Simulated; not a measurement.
# I2Sb2Se4Mn2, PBE +U: a self-consistent calculation at fixed positions

Program: an electronic-structure code (development build), plane waves with its own PAW datasets. The cell is strained, with displaced atoms. It was generated, and needn't be a real material.

## Input

Lengths are in Å, energies in eV and positions fractional. Keys for the starting density, mixing and convergence are left out.

```yaml
crystal:
  lattice:
    - [-0.002176, 4.051747, -0.061554]
    - [6.876722, -2.029464, 0.18372]
    - [-0.000776, 0.15396, -10.285964]
  atoms:
    - { symbol: I, position: [0.328042, 0.705211, 0.92635] }
    - { symbol: I, position: [0.704081, 0.264206, 0.089916] }
    - { symbol: Sb, position: [0.264199, 0.593095, 0.327327] }
    - { symbol: Sb, position: [0.683387, 0.385619, 0.710754] }
    - { symbol: Se, position: [0.066986, 0.10793, 0.747459] }
    - { symbol: Se, position: [0.945087, 0.831555, 0.270921] }
    - { symbol: Se, position: [0.361433, 0.709527, 0.560659] }
    - { symbol: Se, position: [0.651028, 0.279229, 0.424959] }
    - { symbol: Mn, position: [0.999148, 0.01861, 0.505036], spin: 4.5 }
    - { symbol: Mn, position: [0.034138, 0.027962, 0.004492], spin: -4.5 }
kpoints:
  mp_grid: { grid: [5, 3, 2], shift: [0.5, 0.5, 0.5] }
magnetization:
  spin_polarized: true
scf:
  occupations: { method: gaussian, width: 0.1388 }
hamiltonian:
  pseudopotentials: { kind: paw }
  xc: pbe
  hubbard:
    sites: [{ species: Mn, l: d, u_eff: 5.19 }]
    projectors: all-electron-ortho-atomic
basis:
  ecutwfc: 420
```

## Result

- Free energy: -57669.3557 eV per cell, -5766.9356 eV per atom (its zero depends on the PAW datasets)
- Energy extrapolated to zero smearing: -57669.3557 eV per cell
- Valence electrons: 158
- k-points at the start of the run: 15
- Spin: collinear
- Total spin moment of the cell: about 0.0 μB

Electrons near each atom are the smooth valence density's integral over a sphere (radii in Å: I 1.40, Sb 1.40, Se 1.40, Mn 1.40). The spheres may overlap, only waves up to 11 Å⁻¹ are summed, and the values aren't ionic charges. The spin moments are the program's own, from other spheres that don't overlap.

| Atom | Electrons | Spin moment, μB |
|---|---|---|
| I 1 | 15.10 | -0.01 |
| I 2 | 15.16 | -0.01 |
| Sb 3 | 13.03 | 0.01 |
| Sb 4 | 12.75 | 0.01 |
| Se 5 | 15.00 | 0.00 |
| Se 6 | 15.07 | -0.01 |
| Se 7 | 14.99 | 0.00 |
| Se 8 | 14.88 | 0.00 |
| Mn 9 | 13.73 | 4.48 |
| Mn 10 | 13.77 | -4.48 |

Long-wave Fourier components of the smooth valence density, as its integral over the cell times exp(-iG·r), in electrons:

| h k l | d, Å | Re | Im |
|---|---|---|---|
| 0 0 1 | 10.280 | -12.3 | -1.35 |
| 0 1 0 | 6.876 | 12.8 | -2.42 |
| 0 1 -1 | 5.775 | -2.91 | -6.52 |
| 0 1 1 | 5.657 | 16.6 | -0.43 |
| 0 0 2 | 5.140 | 13.6 | 6.07 |
| 0 1 -2 | 4.162 | 27.5 | 5.34 |
| 0 1 2 | 4.074 | -0.49 | -4.95 |
| 1 -1 0 | 3.886 | 0.62 | 0.44 |
| 1 0 0 | 3.885 | 16.4 | -2.67 |
| 1 -1 1 | 3.678 | -8.62 | 6.97 |
| 1 0 1 | 3.661 | 15.0 | -4.17 |
| 1 0 -1 | 3.607 | -4.37 | 3.31 |
| 1 -1 -1 | 3.593 | 6.28 | -7.54 |
| 0 2 0 | 3.438 | -19.5 | -12.7 |

This state isn't known to be the ground state.
